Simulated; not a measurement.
# O6Tb2H6, PBE: a self-consistent calculation at fixed positions

Program: an electronic-structure code (development build), plane waves with its own PAW datasets. The cell is strained, with displaced atoms. It was generated, and needn't be a real material.

## Input

Lengths are in Å, energies in eV and positions fractional. Keys for the starting density, mixing and convergence are left out.

```yaml
crystal:
  lattice:
    - [6.245019, -0.049069, 0.101436]
    - [-3.165005, 5.535866, -0.132385]
    - [0.05789, -0.053818, 3.566877]
  atoms:
    - { symbol: O, position: [0.397833, 0.313689, 0.251749] }
    - { symbol: O, position: [0.083828, 0.398738, 0.75112] }
    - { symbol: O, position: [0.691086, 0.086711, 0.249194] }
    - { symbol: O, position: [0.605742, 0.687066, 0.755537] }
    - { symbol: O, position: [0.913216, 0.600258, 0.24943] }
    - { symbol: O, position: [0.309628, 0.920722, 0.748889] }
    - { symbol: Tb, position: [0.337108, 0.67091, 0.246567] }
    - { symbol: Tb, position: [0.667179, 0.333135, 0.744143] }
    - { symbol: H, position: [0.274342, 0.142629, 0.248362] }
    - { symbol: H, position: [0.136951, 0.276518, 0.756129] }
    - { symbol: H, position: [0.856265, 0.129705, 0.247573] }
    - { symbol: H, position: [0.727139, 0.859503, 0.751516] }
    - { symbol: H, position: [0.868404, 0.727369, 0.252672] }
    - { symbol: H, position: [0.140733, 0.865221, 0.749065] }
kpoints:
  mp_grid: { grid: [4, 3, 5], shift: [0.0, 0.5, 0.0] }
magnetization:
  spin_polarized: false
scf:
  occupations: { method: fermi_dirac }
  lower_state_search: "off"
hamiltonian:
  pseudopotentials: { kind: paw }
  xc: pbe
basis:
  ecutwfc: 420
```

## Result

- Free energy: -23386.8164 eV per cell, -1670.4869 eV per atom (its zero depends on the PAW datasets)
- Energy extrapolated to zero smearing: -23386.0178 eV per cell
- Valence electrons: 80
- k-points at the start of the run: 31
- Spin: not polarised

Electrons near each atom are the smooth valence density's integral over a sphere (radii in Å: O 0.95, Tb 1.40, H 0.66). The spheres may overlap, only waves up to 11 Å⁻¹ are summed, and the values aren't ionic charges.

| Atom | Electrons |
|---|---|
| O 1 | 5.85 |
| O 2 | 5.83 |
| O 3 | 5.90 |
| O 4 | 5.85 |
| O 5 | 5.84 |
| O 6 | 5.89 |
| Tb 7 | 16.78 |
| Tb 8 | 16.80 |
| H 9 | 1.06 |
| H 10 | 1.01 |
| H 11 | 1.18 |
| H 12 | 1.05 |
| H 13 | 1.03 |
| H 14 | 1.17 |

Long-wave Fourier components of the smooth valence density, as its integral over the cell times exp(-iG·r), in electrons:

| h k l | d, Å | Re | Im |
|---|---|---|---|
| 0 1 0 | 5.509 | -17.4 | -0.04 |
| 1 -1 0 | 5.466 | -17.6 | -0.29 |
| 1 0 0 | 5.397 | -17.7 | 0.40 |
| 1 -2 0 | 3.186 | 13.1 | -0.11 |
| 1 1 0 | 3.145 | 12.9 | -0.69 |
| 2 -1 0 | 3.121 | 12.3 | -0.21 |
| 1 -1 1 | 3.046 | 12.6 | 0.87 |
| 0 1 -1 | 3.034 | -12.2 | 0.84 |
| 1 0 1 | 2.993 | -11.7 | -0.06 |
| 1 0 -1 | 2.956 | 11.7 | -0.77 |
| 0 1 1 | 2.953 | 12.0 | 0.58 |
| 1 -1 -1 | 2.929 | -11.9 | 0.66 |
| 0 2 0 | 2.755 | -11.8 | 0.15 |
| 2 -2 0 | 2.733 | -11.8 | -0.06 |

This state isn't known to be the ground state.
